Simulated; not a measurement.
# Cr2Cl4, a composed functional: a self-consistent calculation at fixed positions

Program: an electronic-structure code (development build), plane waves with its own PAW datasets. The cell is a known structure type with other elements put in, at an estimated volume. It was generated, and needn't be a real material.

## Input

Lengths are in Å, energies in eV and positions fractional. Keys for the starting density, mixing and convergence are left out.

```yaml
crystal:
  lattice:
    - [5.92561886, 0.0, 0.0]
    - [0.0, 5.92561886, 0.0]
    - [0.0, 0.0, 3.8191786]
  atoms:
    - { symbol: Cr, position: [0.0, 0.0, 0.0], spin: 3.0 }
    - { symbol: Cr, position: [0.5, 0.5, 0.5], spin: -3.0 }
    - { symbol: Cl, position: [0.30233, 0.30233, 0.0] }
    - { symbol: Cl, position: [0.19767, 0.80233, 0.5] }
    - { symbol: Cl, position: [0.69767, 0.69767, 0.0] }
    - { symbol: Cl, position: [0.80233, 0.19767, 0.5] }
kpoints:
  mp_grid: { grid: [3, 3, 5], shift: [0, 0, 0] }
magnetization:
  spin_polarized: true
scf:
  occupations: { method: fermi_dirac }
hamiltonian:
  pseudopotentials: { kind: paw }
  xc: { exchange: pbesol, correlation: pbesol, exx: { coeff: 0.379 } }
basis:
  ecutwfc: 420
```

## Result

- Free energy: -11011.0463 eV per cell, -1835.1744 eV per atom (its zero depends on the PAW datasets)
- Energy extrapolated to zero smearing: -11011.0463 eV per cell
- Valence electrons: 56
- k-points at the start of the run: 12
- Spin: collinear
- Total spin moment of the cell: about 0.0 μB

Electrons near each atom are the smooth valence density's integral over a sphere (radii in Å: Cr 1.40, Cl 1.28). The spheres may overlap, only waves up to 11 Å⁻¹ are summed, and the values aren't ionic charges. The spin moments are the program's own, from other spheres that don't overlap.

| Atom | Electrons | Spin moment, μB |
|---|---|---|
| Cr 1 | 12.83 | 3.56 |
| Cr 2 | 12.83 | -3.56 |
| Cl 3 | 6.29 | 0.03 |
| Cl 4 | 6.29 | -0.03 |
| Cl 5 | 6.29 | 0.03 |
| Cl 6 | 6.29 | -0.03 |

Long-wave Fourier components of the smooth valence density, as the integral over the cell of the density times exp(-iG·r), in electrons:

| h k l | d, Å | Re | Im |
|---|---|---|---|
| 1 1 0 | 4.190 | 23.9 | 0.00 |
| 1 -1 0 | 4.190 | 23.9 | 0.00 |
| 0 1 1 | 3.210 | 14.4 | 0.00 |
| 0 1 -1 | 3.210 | 14.4 | 0.00 |
| 1 0 1 | 3.210 | 14.4 | 0.00 |
| 1 0 -1 | 3.210 | 14.4 | 0.00 |
| 0 2 0 | 2.963 | 7.67 | 0.00 |
| 2 0 0 | 2.963 | 7.67 | 0.00 |
| 1 1 1 | 2.823 | -11.6 | 0.00 |
| 1 1 -1 | 2.823 | -11.6 | 0.00 |
| 1 -1 1 | 2.823 | 11.6 | 0.00 |
| 1 -1 -1 | 2.823 | 11.6 | 0.00 |
| 1 2 0 | 2.650 | 6.58 | 0.00 |
| 1 -2 0 | 2.650 | -6.58 | 0.00 |

This state isn't known to be the ground state.
